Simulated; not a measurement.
# RuAs2Au4, r2SCAN: a self-consistent calculation at fixed positions

Program: an electronic-structure code (development build), plane waves with its own PAW datasets. The cell is a known structure type with other elements put in, then strained and with its atoms displaced. It was generated, and needn't be a real material.

## Input

Lengths are in Å, energies in eV and positions fractional. Keys for the starting density, mixing and convergence are left out.

```yaml
crystal:
  lattice:
    - [2.184306, 3.641838, -0.109519]
    - [-2.107706, 3.597613, -0.070222]
    - [-0.098624, -2.606163, 7.913058]
  atoms:
    - { symbol: Ru, position: [0.005348, 0.991757, 0.00707] }
    - { symbol: As, position: [0.248573, 0.253727, 0.752087] }
    - { symbol: As, position: [0.748285, 0.747874, 0.260141] }
    - { symbol: Au, position: [0.141111, 0.137622, 0.432505] }
    - { symbol: Au, position: [0.833291, 0.882792, 0.565888] }
    - { symbol: Au, position: [0.448324, 0.439455, 0.315923] }
    - { symbol: Au, position: [0.538413, 0.561896, 0.681278] }
kpoints:
  mp_grid: { grid: [5, 5, 3], shift: [0.5, 0.5, 0.5] }
magnetization:
  spin_polarized: false
scf:
  occupations: { method: gaussian, width: 0.0509 }
  lower_state_search: "off"
hamiltonian:
  pseudopotentials: { kind: paw }
  xc: r2scan
basis:
  ecutwfc: 500
```

## Result

- Free energy: -68265.6833 eV per cell, -9752.2405 eV per atom (its zero depends on the PAW datasets)
- Energy extrapolated to zero smearing: -68265.6770 eV per cell
- Valence electrons: 122
- k-points at the start of the run: 38
- Spin: not polarised

Electrons near each atom are the smooth valence density's integral over a sphere (radii in Å: Ru 1.40, As 1.40, Au 1.40). The spheres may overlap, only waves up to 11 Å⁻¹ are summed, and the values aren't ionic charges.

| Atom | Electrons |
|---|---|
| Ru 1 | 14.59 |
| As 2 | 14.33 |
| As 3 | 14.46 |
| Au 4 | 18.37 |
| Au 5 | 18.40 |
| Au 6 | 18.30 |
| Au 7 | 18.29 |

Long-wave Fourier components of the smooth valence density, as its integral over the cell times exp(-iG·r), in electrons:

| h k l | d, Å | Re | Im |
|---|---|---|---|
| 0 0 1 | 7.845 | -32.4 | -0.91 |
| 0 0 2 | 3.922 | -11.1 | 0.58 |
| 1 0 0 | 3.655 | 0.47 | -0.23 |
| 0 1 0 | 3.609 | 4.42 | -0.51 |
| 1 1 -1 | 3.601 | 3.75 | 0.23 |
| 1 0 -1 | 3.592 | 1.38 | -0.75 |
| 0 1 -1 | 3.503 | -1.04 | 0.72 |
| 1 1 0 | 3.410 | 4.36 | 0.76 |
| 1 1 -2 | 3.150 | 8.15 | 2.61 |
| 0 1 1 | 3.093 | 8.93 | 0.50 |
| 1 0 1 | 3.090 | 13.2 | -2.95 |
| 1 0 -2 | 2.980 | 15.2 | 0.48 |
| 0 1 -2 | 2.902 | 16.7 | 1.36 |
| 1 1 1 | 2.802 | 9.62 | -0.10 |

This state isn't known to be the ground state.
